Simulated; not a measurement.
# N4H8MnCl2, a composed functional: a self-consistent calculation at fixed positions

Program: an electronic-structure code (development build), plane waves with its own PAW datasets. The cell is disordered. It was generated, and needn't be a real material.

## Input

Lengths are in Å, energies in eV and positions fractional. Keys for the starting density, mixing and convergence are left out.

```yaml
crystal:
  lattice:
    - [6.601949, 0.349717, 0.368282]
    - [1.027745, 4.815092, -0.137084]
    - [-0.625145, 0.311615, 5.289343]
  atoms:
    - { symbol: "N", position: [0.786018, 0.239445, 0.727237] }
    - { symbol: "N", position: [0.161496, 0.391304, 0.148402] }
    - { symbol: "N", position: [0.614773, 0.069744, 0.024952] }
    - { symbol: "N", position: [0.381526, 0.759909, 0.84538] }
    - { symbol: H, position: [0.409026, 0.101846, 0.274028] }
    - { symbol: H, position: [0.909458, 0.402534, 0.323328] }
    - { symbol: H, position: [0.139979, 0.224301, 0.821428] }
    - { symbol: H, position: [0.799377, 0.450038, 0.037256] }
    - { symbol: Mn, position: [0.515762, 0.570996, 0.353016] }
    - { symbol: Cl, position: [0.020382, 0.917928, 0.057445] }
    - { symbol: Cl, position: [0.076728, 0.632818, 0.590267] }
    - { symbol: H, position: [0.217495, 0.002139, 0.380036] }
    - { symbol: H, position: [0.333922, 0.124887, 0.61561] }
    - { symbol: H, position: [0.740082, 0.877336, 0.606117] }
    - { symbol: H, position: [0.042056, 0.142003, 0.557623] }
kpoints:
  mp_grid: { grid: [3, 4, 4], shift: [0.0, 0.0, 0.0] }
magnetization:
  spin_polarized: false
scf:
  occupations: { method: fermi_dirac }
  lower_state_search: "off"
hamiltonian:
  pseudopotentials: { kind: paw }
  xc: { exchange: r2scan, correlation: pbesol }
basis:
  ecutwfc: 500
```

## Result

- Free energy: -7715.5401 eV per cell, -514.3693 eV per atom (its zero depends on the PAW datasets)
- Energy extrapolated to zero smearing: -7715.3960 eV per cell
- Valence electrons: 57
- k-points at the start of the run: 26
- Spin: not polarised

Electrons near each atom are the smooth valence density's integral over a sphere (radii in Å: N 1.02, H 0.66, Mn 1.40, Cl 1.28). The spheres may overlap, only waves up to 11 Å⁻¹ are summed, and the values aren't ionic charges.

| Atom | Electrons |
|---|---|
| N 1 | 4.18 |
| N 2 | 4.17 |
| N 3 | 4.11 |
| N 4 | 4.12 |
| H 5 | 0.45 |
| H 6 | 0.43 |
| H 7 | 0.40 |
| H 8 | 0.41 |
| Mn 9 | 13.48 |
| Cl 10 | 5.98 |
| Cl 11 | 6.07 |
| H 12 | 0.45 |
| H 13 | 0.40 |
| H 14 | 0.39 |
| H 15 | 0.45 |

Long-wave Fourier components of the smooth valence density, as its integral over the cell times exp(-iG·r), in electrons:

| h k l | d, Å | Re | Im |
|---|---|---|---|
| 1 0 0 | 6.385 | -4.17 | -2.46 |
| 0 0 1 | 5.325 | -0.44 | -5.71 |
| 0 1 0 | 4.758 | -7.46 | 4.95 |
| 1 1 0 | 4.399 | 12.6 | -1.34 |
| 1 0 -1 | 4.220 | 6.06 | -7.64 |
| 1 0 1 | 3.970 | 2.39 | 7.42 |
| 0 1 1 | 3.585 | 13.0 | 4.16 |
| 0 1 -1 | 3.511 | 10.1 | -11.5 |
| 1 1 -1 | 3.431 | -1.15 | 5.48 |
| 1 -1 0 | 3.415 | 1.33 | 6.75 |
| 1 1 1 | 3.353 | -5.89 | 2.84 |
| 2 0 0 | 3.192 | 11.3 | -6.93 |
| 2 1 0 | 3.040 | -7.89 | 13.1 |
| 1 -1 -1 | 2.940 | -6.28 | 14.2 |

This state isn't known to be the ground state.
